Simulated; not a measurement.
# KTbS2, a composed functional: a self-consistent calculation at fixed positions

Program: an electronic-structure code (development build), plane waves with its own PAW datasets. The cell matches entry 2020011 of the Crystallography Open Database, at 1.036 times its volume per atom.

## Input

Lengths are in Å, energies in eV and positions fractional. Keys for the starting density, mixing and convergence are left out.

```yaml
crystal:
  lattice:
    - [4.10036, 0.0, 0.0]
    - [-2.05018, 3.551021, 0.0]
    - [-2.05018, 1.183674, 7.381518]
  atoms:
    - { symbol: K, position: [0.0, 0.0, 0.0] }
    - { symbol: Tb, position: [0.5, 0.5, 0.5] }
    - { symbol: S, position: [0.23463, 0.76537, 0.70389] }
    - { symbol: S, position: [0.76537, 0.23463, 0.29611] }
kpoints:
  mp_grid: { grid: [3, 3, 1], shift: [0, 0, 0] }
magnetization:
  spin_polarized: false
scf:
  occupations: { method: fermi_dirac }
hamiltonian:
  pseudopotentials: { kind: paw }
  xc: { preset: r2scan0, exx: 0.308 }
basis:
  ecutwfc: 500
```

## Result

The hybrid ran on the mesh above. Its free energy and density were then corrected to a 5×5×3 mesh, by adding the change that an r2SCAN run showed between the two meshes.

- Free energy: -13308.9865 eV per cell, -3327.2466 eV per atom (its zero depends on the PAW datasets)
- Valence electrons: 40
- Spin: not polarised

Electrons near each atom are the smooth valence density's integral over a sphere (radii in Å: K 1.40, Tb 1.40, S 1.32). The spheres may overlap, only waves up to 11 Å⁻¹ are summed, and the values aren't ionic charges.

| Atom | Electrons |
|---|---|
| K 1 | 7.84 |
| Tb 2 | 16.54 |
| S 3 | 5.41 |
| S 4 | 5.41 |

Long-wave Fourier components of the smooth valence density, as its integral over the cell times exp(-iG·r), in electrons:

| h k l | d, Å | Re | Im |
|---|---|---|---|
| 0 0 1 | 7.381 | -12.2 | 0.00 |
| 0 0 2 | 3.691 | 12.9 | 0.00 |
| 1 0 0 | 3.506 | -6.27 | 0.00 |
| 1 -1 -1 | 3.506 | -6.29 | 0.00 |
| 0 1 0 | 3.506 | -6.29 | 0.00 |
| 1 0 -1 | 3.381 | 11.6 | 0.00 |
| 1 -1 0 | 3.381 | 11.6 | 0.00 |
| 0 1 1 | 3.381 | 11.6 | 0.00 |
| 0 1 -1 | 2.989 | 21.4 | 0.00 |
| 1 0 1 | 2.989 | 21.4 | 0.00 |
| 1 -1 -2 | 2.989 | 21.4 | 0.00 |
| 1 0 -2 | 2.771 | -3.91 | 0.00 |
| 0 1 2 | 2.771 | -3.92 | 0.00 |
| 1 -1 1 | 2.771 | -3.92 | 0.00 |

This state isn't known to be the ground state.
